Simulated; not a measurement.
# AmO2, r2SCAN +U: a self-consistent calculation at fixed positions

Program: an electronic-structure code (development build), plane waves with its own PAW datasets. The cell is a known structure type with other elements put in, at an estimated volume. It was generated, and needn't be a real material.

## Input

Lengths are in Å, energies in eV and positions fractional. Keys for the starting density, mixing and convergence are left out.

```yaml
crystal:
  lattice:
    - [0.0, 2.71834357, 2.71834357]
    - [2.71834357, 0.0, 2.71834357]
    - [2.71834357, 2.71834357, 0.0]
  atoms:
    - { symbol: Am, position: [0.0, 0.0, 0.0], spin: 5.0 }
    - { symbol: O, position: [0.25, 0.25, 0.25] }
    - { symbol: O, position: [0.75, 0.75, 0.75] }
kpoints:
  mp_grid: { grid: [6, 6, 6], shift: [0.0, 0.0, 0.0] }
magnetization:
  spin_polarized: true
scf:
  occupations: { method: fermi_dirac, width: 0.0246 }
hamiltonian:
  pseudopotentials: { kind: paw }
  xc: r2scan
  hubbard:
    projectors: all-electron-ortho-atomic
    sites: [{ species: Am, l: f, u_eff: 6.52 }]
basis:
  ecutwfc: 500
```

## Result

- Free energy: -16760.1115 eV per cell, -5586.7038 eV per atom (its zero depends on the PAW datasets)
- Energy extrapolated to zero smearing: -16760.1115 eV per cell
- Valence electrons: 29
- k-points at the start of the run: 112 (the crystal's symmetry wasn't imposed)
- Spin: collinear
- Total spin moment of the cell: about 5.0 μB

Electrons near each atom are the smooth valence density's integral over a sphere (radii in Å: Am 1.40, O 0.95). The spheres may overlap, only waves up to 11 Å⁻¹ are summed, and the values aren't ionic charges. The spin moments are the program's own, from other spheres that don't overlap.

| Atom | Electrons | Spin moment, μB |
|---|---|---|
| Am 1 | 14.13 | 4.78 |
| O 2 | 5.76 | -0.10 |
| O 3 | 5.76 | -0.10 |

Eigenvalues of the Hubbard occupation matrices (spin up; spin down):

- Am 1 5f: 0.08 0.25 1.00 1.00 1.00 1.00 1.00; 0.02 0.02 0.02 0.03 0.03 0.03 0.09

Long-wave Fourier components of the smooth valence density, as the integral over the cell of the density times exp(-iG·r), in electrons:

| h k l | d, Å | Re | Im |
|---|---|---|---|
| 0 0 1 | 3.139 | 8.86 | 0.00 |
| 0 1 0 | 3.139 | 8.83 | 0.00 |
| 1 0 0 | 3.139 | 8.86 | 0.00 |
| 1 1 1 | 3.139 | 8.86 | 0.00 |
| 0 1 1 | 2.718 | -1.10 | 0.00 |
| 1 0 1 | 2.718 | -1.10 | 0.00 |
| 1 1 0 | 2.718 | -1.10 | 0.00 |
| 0 1 -1 | 1.922 | 9.88 | 0.00 |
| 1 0 -1 | 1.922 | 9.86 | 0.00 |
| 1 1 2 | 1.922 | 9.86 | 0.00 |
| 1 2 1 | 1.922 | 9.88 | 0.00 |
| 1 -1 0 | 1.922 | 9.88 | 0.00 |
| 2 1 1 | 1.922 | 9.86 | 0.00 |
| 0 1 2 | 1.639 | 2.69 | 0.00 |

This state isn't known to be the ground state. An open f shell has many self-consistent states, and a run often ends in a higher one.
